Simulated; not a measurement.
# ScS2Rb, PBE +U: a self-consistent calculation at fixed positions

Program: an electronic-structure code (development build), plane waves with its own PAW datasets. The cell is a known structure type with other elements put in, at an estimated volume. It was generated, and needn't be a real material.

## Input

Lengths are in Å, energies in eV and positions fractional. Keys for the starting density, mixing and convergence are left out.

```yaml
crystal:
  lattice:
    - [1.968822, 3.410092, 0.0]
    - [-1.968822, 3.410092, 0.0]
    - [0.0, -2.273395, 7.471095]
  atoms:
    - { symbol: Sc, position: [0.5, 0.5, 0.5] }
    - { symbol: S, position: [0.2308, 0.2308, 0.6924] }
    - { symbol: S, position: [0.7692, 0.7692, 0.3076] }
    - { symbol: Rb, position: [0.0, 0.0, 0.0] }
kpoints:
  mp_grid: { grid: [5, 5, 3], shift: [0.5, 0.5, 0.5] }
magnetization:
  spin_polarized: false
scf:
  occupations: { method: fermi_dirac, width: 0.1294 }
  lower_state_search: "off"
hamiltonian:
  pseudopotentials: { kind: paw }
  xc: pbe
  hubbard:
    projectors: all-electron-ortho-atomic
    sites: [{ species: Sc, l: d, u_eff: 3.83 }]
basis:
  ecutwfc: 420
```

## Result

- Free energy: -7211.8754 eV per cell, -1802.9688 eV per atom (its zero depends on the PAW datasets)
- Energy extrapolated to zero smearing: -7211.8754 eV per cell
- Valence electrons: 32
- k-points at the start of the run: 24
- Spin: not polarised

Electrons near each atom are the smooth valence density's integral over a sphere (radii in Å: Sc 1.40, S 1.32, Rb 1.40). The spheres may overlap, only waves up to 11 Å⁻¹ are summed, and the values aren't ionic charges.

| Atom | Electrons |
|---|---|
| Sc 1 | 9.27 |
| S 2 | 5.39 |
| S 3 | 5.39 |
| Rb 4 | 7.50 |

Eigenvalues of the Hubbard occupation matrices (for one spin):

- Sc 1 3d: 0.06 0.06 0.07 0.24 0.24

Long-wave Fourier components of the smooth valence density, as its integral over the cell times exp(-iG·r), in electrons:

| h k l | d, Å | Re | Im |
|---|---|---|---|
| 0 0 1 | 7.471 | -5.83 | 0.00 |
| 0 0 2 | 3.736 | 6.96 | 0.00 |
| 0 1 0 | 3.371 | -1.15 | 0.00 |
| 1 0 0 | 3.371 | -1.15 | 0.00 |
| 1 1 -1 | 3.371 | -1.15 | 0.00 |
| 0 1 -1 | 3.262 | 5.20 | 0.00 |
| 1 0 -1 | 3.262 | 5.20 | 0.00 |
| 1 1 0 | 3.262 | 5.20 | 0.00 |
| 0 1 1 | 2.913 | 14.6 | 0.00 |
| 1 0 1 | 2.913 | 14.6 | 0.00 |
| 1 1 -2 | 2.913 | 14.6 | 0.00 |
| 0 1 -2 | 2.714 | 0.46 | 0.00 |
| 1 0 -2 | 2.714 | 0.46 | 0.00 |
| 1 1 1 | 2.714 | 0.45 | 0.00 |

This state isn't known to be the ground state.
